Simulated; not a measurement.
# Zr2K4B4O12, r2SCAN: a self-consistent calculation at fixed positions

Program: an electronic-structure code (development build), plane waves with its own PAW datasets. The cell is strained, with displaced atoms. It was generated, and needn't be a real material.

## Input

Lengths are in Å, energies in eV and positions fractional. Keys for the starting density, mixing and convergence are left out.

```yaml
crystal:
  lattice:
    - [5.478254, 2.72599, -5.993331]
    - [-2.739923, 4.391237, 0.15716]
    - [2.577685, 1.57066, 5.955743]
  atoms:
    - { symbol: Zr, position: [0.988588, 0.005179, 0.00807] }
    - { symbol: Zr, position: [0.510951, 0.503464, 0.489246] }
    - { symbol: K, position: [0.295809, 0.511705, 0.922328] }
    - { symbol: K, position: [0.793411, 0.010513, 0.417586] }
    - { symbol: K, position: [0.223592, 0.009499, 0.597609] }
    - { symbol: K, position: [0.705229, 0.480342, 0.068422] }
    - { symbol: B, position: [0.098494, 0.489855, 0.300004] }
    - { symbol: B, position: [0.600952, 0.012806, 0.803586] }
    - { symbol: B, position: [0.400112, 0.998019, 0.204165] }
    - { symbol: B, position: [0.893719, 0.499366, 0.683333] }
    - { symbol: O, position: [0.026273, 0.271572, 0.225388] }
    - { symbol: O, position: [0.518595, 0.791052, 0.748121] }
    - { symbol: O, position: [0.25885, 0.510352, 0.467431] }
    - { symbol: O, position: [0.739986, 0.994739, 0.96797] }
    - { symbol: O, position: [0.012904, 0.730205, 0.231567] }
    - { symbol: O, position: [0.513426, 0.236038, 0.74352] }
    - { symbol: O, position: [0.266038, 0.008358, 0.046053] }
    - { symbol: O, position: [0.741553, 0.490177, 0.532043] }
    - { symbol: O, position: [0.475908, 0.205803, 0.265225] }
    - { symbol: O, position: [0.981883, 0.734886, 0.760443] }
    - { symbol: O, position: [0.474674, 0.777377, 0.27735] }
    - { symbol: O, position: [0.982724, 0.303592, 0.759876] }
kpoints:
  mp_grid: { grid: [3, 4, 3], shift: [0.5, 0.5, 0.5] }
magnetization:
  spin_polarized: false
scf:
  occupations: { method: methfessel_paxton, width: 0.123 }
  lower_state_search: "off"
hamiltonian:
  pseudopotentials: { kind: paw }
  xc: r2scan
basis:
  ecutwfc: 500
```

## Result

- Free energy: -22036.9068 eV per cell, -1001.6776 eV per atom (its zero depends on the PAW datasets)
- Energy extrapolated to zero smearing: -22036.9068 eV per cell
- Valence electrons: 144
- k-points at the start of the run: 18
- Spin: not polarised

Electrons near each atom are the smooth valence density's integral over a sphere (radii in Å: Zr 1.40, K 1.40, B 1.15, O 0.95). The spheres may overlap, only waves up to 11 Å⁻¹ are summed, and the values aren't ionic charges.

| Atom | Electrons |
|---|---|
| Zr 1 | 10.28 |
| Zr 2 | 10.48 |
| K 3 | 7.88 |
| K 4 | 7.88 |
| K 5 | 7.89 |
| K 6 | 7.90 |
| B 7 | 4.96 |
| B 8 | 5.63 |
| B 9 | 6.50 |
| B 10 | 5.45 |
| O 11 | 6.07 |
| O 12 | 5.98 |
| O 13 | 5.83 |
| O 14 | 5.95 |
| O 15 | 5.85 |
| O 16 | 5.89 |
| O 17 | 5.96 |
| O 18 | 5.99 |
| O 19 | 6.10 |
| O 20 | 5.89 |
| O 21 | 5.99 |
| O 22 | 5.95 |

Long-wave Fourier components of the smooth valence density, as the integral over the cell of the density times exp(-iG·r), in electrons:

| h k l | d, Å | Re | Im |
|---|---|---|---|
| 1 0 0 | 8.133 | -2.73 | 0.51 |
| 0 0 1 | 6.364 | 0.94 | -0.42 |
| 1 0 -1 | 5.960 | 15.1 | 0.43 |
| 0 1 0 | 5.157 | 0.70 | -1.36 |
| 1 -1 0 | 4.538 | 7.92 | -0.37 |
| 1 0 1 | 4.408 | 10.5 | -0.07 |
| 1 1 0 | 4.193 | 9.33 | -0.46 |
| 2 0 0 | 4.067 | 15.1 | 2.73 |
| 2 0 -1 | 4.021 | -0.40 | 1.44 |
| 1 -1 -1 | 4.019 | -1.40 | 1.75 |
| 0 1 -1 | 4.017 | 15.8 | 0.98 |
| 0 1 1 | 3.997 | 14.8 | -2.09 |
| 1 1 -1 | 3.791 | -0.82 | 2.64 |
| 1 -1 1 | 3.438 | 0.63 | -0.32 |

This state isn't known to be the ground state.
